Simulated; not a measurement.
# Bi2O4HoBr, r2SCAN: a self-consistent calculation at fixed positions

Program: an electronic-structure code (development build), plane waves with its own PAW datasets. The cell is strained, with displaced atoms. It was generated, and needn't be a real material.

## Input

Lengths are in Å, energies in eV and positions fractional. Keys for the starting density, mixing and convergence are left out.

```yaml
crystal:
  lattice:
    - [3.892155, -0.05637, -0.050555]
    - [-0.05637, 3.870682, -0.06776]
    - [-0.119567, -0.160258, 9.033692]
  atoms:
    - { symbol: Bi, position: [0.514233, 0.519254, 0.731161] }
    - { symbol: Bi, position: [0.500061, 0.501909, 0.2781] }
    - { symbol: O, position: [0.477164, 0.017193, 0.841487] }
    - { symbol: O, position: [0.000273, 0.494809, 0.846625] }
    - { symbol: O, position: [0.497652, 0.00093, 0.149535] }
    - { symbol: O, position: [0.992239, 0.520673, 0.15134] }
    - { symbol: Ho, position: [0.000342, 0.009877, 0.992584] }
    - { symbol: Br, position: [0.02438, 0.973295, 0.49807] }
kpoints:
  mp_grid: { grid: [5, 5, 2], shift: [0.0, 0.5, 0.5] }
magnetization:
  spin_polarized: false
scf:
  occupations: { method: cold, width: 0.0559 }
hamiltonian:
  pseudopotentials: { kind: paw }
  xc: r2scan
total_charge: -2
basis:
  ecutwfc: 500
```

## Result

- Free energy: -41197.8616 eV per cell, -5149.7327 eV per atom (its zero depends on the PAW datasets)
- Energy extrapolated to zero smearing: -41197.8568 eV per cell
- Valence electrons: 84
- k-points at the start of the run: 25
- Spin: not polarised

Electrons near each atom are the smooth valence density's integral over a sphere (radii in Å: Bi 1.40, O 0.95, Ho 1.40, Br 1.40). The spheres may overlap, only waves up to 11 Å⁻¹ are summed, and the values aren't ionic charges.

| Atom | Electrons |
|---|---|
| Bi 1 | 13.07 |
| Bi 2 | 12.93 |
| O 3 | 5.80 |
| O 4 | 5.80 |
| O 5 | 5.75 |
| O 6 | 5.75 |
| Ho 7 | 19.19 |
| Br 8 | 6.25 |

Long-wave Fourier components of the smooth valence density, as its integral over the cell times exp(-iG·r), in electrons:

| h k l | d, Å | Re | Im |
|---|---|---|---|
| 0 0 1 | 9.027 | 22.7 | 1.17 |
| 0 0 2 | 4.513 | -6.52 | 2.60 |
| 1 0 0 | 3.890 | 0.27 | -0.36 |
| 0 1 0 | 3.868 | 0.24 | 0.93 |
| 1 0 -1 | 3.608 | 14.5 | -0.36 |
| 0 1 -1 | 3.602 | 14.0 | -2.45 |
| 1 0 1 | 3.538 | 14.2 | 0.66 |
| 0 1 1 | 3.510 | 14.2 | -1.05 |
| 0 0 3 | 3.009 | -0.23 | 0.32 |
| 0 1 -2 | 2.990 | 29.7 | -1.56 |
| 1 0 -2 | 2.987 | 30.5 | -1.55 |
| 1 0 2 | 2.908 | 31.5 | -0.22 |
| 0 1 2 | 2.886 | 31.4 | -1.02 |
| 1 -1 0 | 2.784 | 12.8 | -1.51 |

This state isn't known to be the ground state.
